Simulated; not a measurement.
# CNH4, r2SCAN: a self-consistent calculation at fixed positions

Program: an electronic-structure code (development build), plane waves with its own PAW datasets. The system is an isolated atom, molecule or cluster in a periodic box.

## Input

Lengths are in Å, energies in eV and positions fractional. Keys for the starting density, mixing and convergence are left out.

```yaml
crystal:
  lattice:
    - [12.035543, 0.0, 0.0]
    - [0.0, 11.589945, 0.0]
    - [0.0, 0.0, 11.46024]
  atoms:
    - { symbol: C, position: [0.49723171, 0.515343206, 0.497997541] }
    - { symbol: "N", position: [0.479383973, 0.408619748, 0.569966007], spin: 1.0 }
    - { symbol: H, position: [0.603185394, 0.507686347, 0.478554364] }
    - { symbol: H, position: [0.46351972, 0.513358833, 0.426250435] }
    - { symbol: H, position: [0.492781578, 0.591380252, 0.558655027] }
    - { symbol: H, position: [0.396814606, 0.412125607, 0.573749565] }
kpoints:
  mp_grid: { grid: [1, 1, 1], shift: [0.0, 0.0, 0.0] }
magnetization:
  spin_polarized: true
scf:
  occupations: { method: fermi_dirac }
hamiltonian:
  pseudopotentials: { kind: paw }
  xc: r2scan
basis:
  ecutwfc: 500
```

## Result

- Free energy: -697.7664 eV per cell, -116.2944 eV per atom (its zero depends on the PAW datasets)
- Energy extrapolated to zero smearing: -697.7664 eV per cell
- Valence electrons: 13
- k-points at the start of the run: 1
- Spin: collinear
- Total spin moment of the cell: about 1.0 μB

Electrons near each atom are the smooth valence density's integral over a sphere (radii in Å: C 1.06, N 1.02, H 0.66). The spheres may overlap, only waves up to 11 Å⁻¹ are summed, and the values aren't ionic charges. The spin moments are the program's own, from other spheres that don't overlap.

| Atom | Electrons | Spin moment, μB |
|---|---|---|
| C 1 | 4.61 | 0.00 |
| N 2 | 4.99 | 0.23 |
| H 3 | 0.69 | 0.00 |
| H 4 | 1.13 | 0.01 |
| H 5 | 0.83 | 0.03 |
| H 6 | 1.03 | -0.01 |

Long-wave Fourier components of the smooth valence density, as its integral over the cell times exp(-iG·r), in electrons:

| h k l | d, Å | Re | Im |
|---|---|---|---|
| 1 0 0 | 12.036 | -12.2 | -0.84 |
| 0 1 0 | 11.590 | -11.4 | -2.24 |
| 0 0 1 | 11.460 | -11.8 | 2.31 |
| 1 1 0 | 8.348 | 10.2 | 2.73 |
| 1 -1 0 | 8.348 | 11.3 | -1.44 |
| 1 0 1 | 8.300 | 11.6 | -1.49 |
| 1 0 -1 | 8.300 | 10.6 | 2.88 |
| 0 1 1 | 8.149 | 11.7 | 0.11 |
| 0 1 -1 | 8.149 | 9.18 | 3.66 |
| 1 1 1 | 6.748 | -10.9 | -0.84 |
| 1 1 -1 | 6.748 | -7.74 | -3.73 |
| 1 -1 1 | 6.748 | -9.49 | 3.15 |
| 1 -1 -1 | 6.748 | -11.1 | -0.69 |
| 2 0 0 | 6.018 | 10.1 | 1.57 |

This state isn't known to be the ground state.
